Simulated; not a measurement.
# Mo6Sb2Se8, a composed functional: a self-consistent calculation at fixed positions

Program: an electronic-structure code (development build), plane waves with its own PAW datasets. The cell is a slab in vacuum. It was generated, and needn't be a real material.

## Input

Lengths are in Å, energies in eV and positions fractional. Keys for the starting density, mixing and convergence are left out.

```yaml
crystal:
  lattice:
    - [5.759472, 0.0, 0.0]
    - [-2.727806, -6.496865, 0.0]
    - [0.0, 0.0, 26.65810065]
  atoms:
    - { symbol: Mo, position: [0.519775, 0.058873, 0.33724611] }
    - { symbol: Mo, position: [0.69617, 0.416356, 0.52905366] }
    - { symbol: Sb, position: [0.113286, 0.242741, 0.43238964] }
    - { symbol: Sb, position: [0.283998, 0.602458, 0.62912059] }
    - { symbol: Se, position: [0.923657, 0.362232, 0.35832368] }
    - { symbol: Se, position: [0.077802, 0.710154, 0.55292336] }
    - { symbol: Se, position: [0.225406, 0.943706, 0.41400403] }
    - { symbol: Se, position: [0.390642, 0.299449, 0.6058544] }
    - { symbol: Se, position: [0.532361, 0.552676, 0.45944736] }
    - { symbol: Se, position: [0.683513, 0.906966, 0.65419731] }
    - { symbol: Se, position: [0.624469, 0.764487, 0.31885242] }
    - { symbol: Se, position: [0.815718, 0.133906, 0.51091689] }
    - { symbol: Mo, position: [0.40123, 0.824485, 0.48195573] }
    - { symbol: Mo, position: [0.587701, 0.172014, 0.68114758] }
    - { symbol: Mo, position: [0.808121, 0.640336, 0.38874149] }
    - { symbol: Mo, position: [0.008501, 0.012982, 0.582976] }
kpoints:
  mp_grid: { grid: [4, 3, 1], shift: [0.0, 0.5, 0.0] }
magnetization:
  spin_polarized: false
scf:
  occupations: { method: methfessel_paxton, width: 0.091 }
  lower_state_search: "off"
hamiltonian:
  pseudopotentials: { kind: paw }
  xc:
    exchange: { pbe: { weight: 1.0, kappa: 1.16, mu: 0.2044 } }
    correlation: { pbe: { weight: 1.0, beta: 0.0449 } }
efield:
  axis: 3
  dipole_correction: true
basis:
  ecutwfc: 420
```

## Result

- Free energy: -86478.1962 eV per cell, -5404.8873 eV per atom (its zero depends on the PAW datasets)
- Energy extrapolated to zero smearing: -86478.1953 eV per cell
- Valence electrons: 242
- k-points at the start of the run: 7
- Spin: not polarised

Electrons near each atom are the smooth valence density's integral over a sphere (radii in Å: Mo 1.40, Sb 1.40, Se 1.40). The spheres may overlap, only waves up to 11 Å⁻¹ are summed, and the values aren't ionic charges.

| Atom | Electrons |
|---|---|
| Mo 1 | 12.49 |
| Mo 2 | 12.72 |
| Sb 3 | 13.21 |
| Sb 4 | 13.15 |
| Se 5 | 15.18 |
| Se 6 | 15.32 |
| Se 7 | 15.35 |
| Se 8 | 15.28 |
| Se 9 | 15.46 |
| Se 10 | 15.33 |
| Se 11 | 15.07 |
| Se 12 | 15.28 |
| Mo 13 | 12.68 |
| Mo 14 | 12.53 |
| Mo 15 | 12.67 |
| Mo 16 | 12.66 |

Long-wave Fourier components of the smooth valence density, as its integral over the cell times exp(-iG·r), in electrons:

| h k l | d, Å | Re | Im |
|---|---|---|---|
| 0 0 1 | 26.658 | -185 | -5.46 |
| 0 0 2 | 13.329 | 62.3 | 4.99 |
| 0 0 3 | 8.886 | 31.0 | 0.33 |
| 0 0 4 | 6.665 | -43.8 | -3.67 |
| 0 1 0 | 6.497 | 12.0 | 3.72 |
| 0 1 1 | 6.312 | 6.15 | 3.56 |
| 0 1 -1 | 6.312 | -14.1 | -7.65 |
| 0 1 2 | 5.840 | -17.3 | -6.28 |
| 0 1 -2 | 5.840 | -3.45 | 4.67 |
| 0 0 5 | 5.332 | 4.67 | 0.62 |
| 1 0 0 | 5.310 | -19.2 | 17.0 |
| 0 1 3 | 5.245 | 9.48 | 0.89 |
| 0 1 -3 | 5.245 | 17.5 | 1.12 |
| 1 -1 0 | 5.219 | -6.83 | 9.05 |

This state isn't known to be the ground state.
